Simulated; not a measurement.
# BO2C2SiH3F4, r2SCAN: a self-consistent calculation at fixed positions

Program: an electronic-structure code (development build), plane waves with its own PAW datasets. The system is an isolated atom, molecule or cluster in a periodic box.

## Input

Lengths are in Å, energies in eV and positions fractional. Keys for the starting density, mixing and convergence are left out.

```yaml
crystal:
  lattice:
    - [14.384586, 0.0, 0.0]
    - [0.0, 12.680757, 0.0]
    - [0.0, 0.0, 13.916887]
  atoms:
    - { symbol: B, position: [0.403688626, 0.515706822, 0.407931115] }
    - { symbol: O, position: [0.488451701, 0.46604094, 0.368084549] }
    - { symbol: C, position: [0.570255874, 0.514714717, 0.401720439] }
    - { symbol: C, position: [0.588721045, 0.485729755, 0.505421883] }
    - { symbol: Si, position: [0.482748277, 0.515915435, 0.578848025] }
    - { symbol: O, position: [0.40244167, 0.575397462, 0.498232285] }
    - { symbol: H, position: [0.336470059, 0.504851721, 0.364816851] }
    - { symbol: F, position: [0.566167696, 0.618320702, 0.395138181] }
    - { symbol: F, position: [0.643844379, 0.480914843, 0.347777673] }
    - { symbol: F, position: [0.603743134, 0.381679298, 0.511518546] }
    - { symbol: F, position: [0.663529941, 0.537723542, 0.538924104] }
    - { symbol: H, position: [0.506924725, 0.589951102, 0.652222327] }
    - { symbol: H, position: [0.44491272, 0.425096857, 0.616655418] }
kpoints:
  mp_grid: { grid: [1, 1, 1], shift: [0.0, 0.0, 0.0] }
magnetization:
  spin_polarized: false
scf:
  occupations: { method: cold, width: 0.0715 }
  lower_state_search: "off"
hamiltonian:
  pseudopotentials: { kind: paw }
  xc: r2scan
basis:
  ecutwfc: 500
```

## Result

- Free energy: -5720.7796 eV per cell, -440.0600 eV per atom (its zero depends on the PAW datasets)
- Energy extrapolated to zero smearing: -5720.7796 eV per cell
- Valence electrons: 58
- k-points at the start of the run: 1
- Spin: not polarised

Electrons near each atom are the smooth valence density's integral over a sphere (radii in Å: B 1.15, O 0.95, C 1.06, Si 1.40, H 0.66, F 0.96). The spheres may overlap, only waves up to 11 Å⁻¹ are summed, and the values aren't ionic charges.

| Atom | Electrons |
|---|---|
| B 1 | 3.90 |
| O 2 | 5.94 |
| C 3 | 5.61 |
| C 4 | 5.36 |
| Si 5 | 4.60 |
| O 6 | 5.83 |
| H 7 | 0.84 |
| F 8 | 6.92 |
| F 9 | 6.86 |
| F 10 | 6.89 |
| F 11 | 6.88 |
| H 12 | 0.77 |
| H 13 | 0.80 |

Long-wave Fourier components of the smooth valence density, as its integral over the cell times exp(-iG·r), in electrons:

| h k l | d, Å | Re | Im |
|---|---|---|---|
| 1 0 0 | 14.385 | -45.7 | 15.1 |
| 0 0 1 | 13.917 | -47.6 | -13.4 |
| 0 1 0 | 12.681 | -51.5 | 3.01 |
| 1 0 1 | 10.002 | 41.1 | -1.51 |
| 1 0 -1 | 10.002 | 33.5 | -23.2 |
| 1 1 0 | 9.512 | 42.0 | -15.8 |
| 1 -1 0 | 9.512 | 38.5 | -10.8 |
| 0 1 1 | 9.373 | 43.2 | 9.82 |
| 0 1 -1 | 9.373 | 40.7 | -14.7 |
| 1 1 1 | 7.853 | -39.3 | 3.25 |
| 1 1 -1 | 7.853 | -30.0 | 22.1 |
| 1 -1 1 | 7.853 | -32.8 | -1.50 |
| 1 -1 -1 | 7.853 | -28.7 | 19.0 |
| 2 0 0 | 7.192 | 17.9 | -19.2 |

This state isn't known to be the ground state.
